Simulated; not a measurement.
# O, r2SCAN: a self-consistent calculation at fixed positions

Program: an electronic-structure code (development build), plane waves with its own PAW datasets. The system is an isolated atom, molecule or cluster in a periodic box.

## Input

Lengths are in Å, energies in eV and positions fractional. Keys for the starting density, mixing and convergence are left out.

```yaml
crystal:
  lattice:
    - [11.258366, 0.0, 0.0]
    - [0.0, 11.215531, 0.0]
    - [0.0, 0.0, 9.557323]
  atoms:
    - { symbol: O, position: [0.525119, 0.153042, 0.246857] }
kpoints:
  mp_grid: { grid: [1, 1, 1], shift: [0.0, 0.0, 0.0] }
magnetization:
  spin_polarized: false
scf:
  occupations: { method: fermi_dirac }
  lower_state_search: "off"
hamiltonian:
  pseudopotentials: { kind: paw }
  xc: r2scan
basis:
  ecutwfc: 500
```

## Result

- Free energy: -560.6442 eV per cell, -560.6442 eV per atom (its zero depends on the PAW datasets)
- Energy extrapolated to zero smearing: -560.4533 eV per cell
- Valence electrons: 6
- k-points at the start of the run: 1
- Spin: not polarised

Electrons near each atom are the smooth valence density's integral over a sphere (radii in Å: O 0.95). The spheres may overlap, only waves up to 11 Å⁻¹ are summed, and the values aren't ionic charges.

| Atom | Electrons |
|---|---|
| O 1 | 5.02 |

Long-wave Fourier components of the smooth valence density, as its integral over the cell times exp(-iG·r), in electrons:

| h k l | d, Å | Re | Im |
|---|---|---|---|
| 1 0 0 | 11.258 | -5.76 | 0.92 |
| 0 1 0 | 11.216 | 3.34 | -4.78 |
| 0 0 1 | 9.557 | 0.11 | -5.77 |
| 1 1 0 | 7.946 | -2.48 | 5.11 |
| 1 -1 0 | 7.946 | -3.94 | -4.09 |
| 1 0 1 | 7.286 | 0.77 | 5.57 |
| 1 0 -1 | 7.286 | -0.99 | -5.53 |
| 0 1 1 | 7.274 | -4.54 | -3.31 |
| 0 1 -1 | 7.274 | 4.67 | 3.12 |
| 1 1 1 | 6.110 | 4.87 | 2.48 |
| 1 1 -1 | 6.110 | -4.97 | -2.29 |
| 1 -1 1 | 6.110 | -4.01 | 3.72 |
| 1 -1 -1 | 6.110 | 3.86 | -3.87 |
| 2 0 0 | 5.629 | 5.11 | -1.67 |

This state isn't known to be the ground state.
